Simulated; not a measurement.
# Zr4Cu2, r2SCAN: a self-consistent calculation at fixed positions

Program: an electronic-structure code (development build), plane waves with its own PAW datasets. The cell is disordered. It was generated, and needn't be a real material.

## Input

Lengths are in Å, energies in eV and positions fractional. Keys for the starting density, mixing and convergence are left out.

```yaml
crystal:
  lattice:
    - [4.961595, 1.358477, -0.876925]
    - [-0.240647, 5.457968, 0.209139]
    - [-0.731597, -0.191267, 5.309205]
  atoms:
    - { symbol: Zr, position: [0.272444, 0.737089, 0.513234] }
    - { symbol: Zr, position: [0.023074, 0.072528, 0.91757] }
    - { symbol: Zr, position: [0.517292, 0.536977, 0.087422] }
    - { symbol: Zr, position: [0.665083, 0.005426, 0.341495] }
    - { symbol: Cu, position: [0.384396, 0.220329, 0.68261] }
    - { symbol: Cu, position: [0.907087, 0.596834, 0.842467] }
kpoints:
  mp_grid: { grid: [4, 4, 4], shift: [0.5, 0.5, 0.5] }
magnetization:
  spin_polarized: false
scf:
  occupations: { method: fermi_dirac, width: 0.0339 }
  lower_state_search: "off"
hamiltonian:
  pseudopotentials: { kind: paw }
  xc: r2scan
basis:
  ecutwfc: 500
```

## Result

- Free energy: -30039.4378 eV per cell, -5006.5730 eV per atom (its zero depends on the PAW datasets)
- Energy extrapolated to zero smearing: -30039.4237 eV per cell
- Valence electrons: 86
- k-points at the start of the run: 32
- Spin: not polarised

Electrons near each atom are the smooth valence density's integral over a sphere (radii in Å: Zr 1.40, Cu 1.40). The spheres may overlap, only waves up to 11 Å⁻¹ are summed, and the values aren't ionic charges.

| Atom | Electrons |
|---|---|
| Zr 1 | 9.94 |
| Zr 2 | 9.82 |
| Zr 3 | 9.95 |
| Zr 4 | 10.00 |
| Cu 5 | 18.48 |
| Cu 6 | 18.42 |

Long-wave Fourier components of the smooth valence density, as the integral over the cell of the density times exp(-iG·r), in electrons:

| h k l | d, Å | Re | Im |
|---|---|---|---|
| 0 1 0 | 5.327 | -3.14 | -0.08 |
| 0 0 1 | 5.091 | 3.99 | 22.9 |
| 1 0 0 | 4.842 | -4.31 | -3.45 |
| 1 0 -1 | 4.236 | 6.13 | 1.58 |
| 1 1 0 | 4.067 | -11.3 | 9.68 |
| 0 1 1 | 3.833 | -3.98 | -4.72 |
| 1 1 -1 | 3.551 | 5.21 | 9.47 |
| 0 1 -1 | 3.545 | -19.9 | 10.5 |
| 1 -1 0 | 3.239 | 4.89 | -17.5 |
| 1 -1 -1 | 3.121 | -15.2 | -8.63 |
| 1 0 1 | 3.061 | 21.4 | 20.0 |
| 1 1 1 | 2.902 | -2.42 | -30.1 |
| 0 2 0 | 2.663 | -0.46 | -25.0 |
| 1 0 -2 | 2.617 | 20.0 | -27.8 |

This state isn't known to be the ground state.
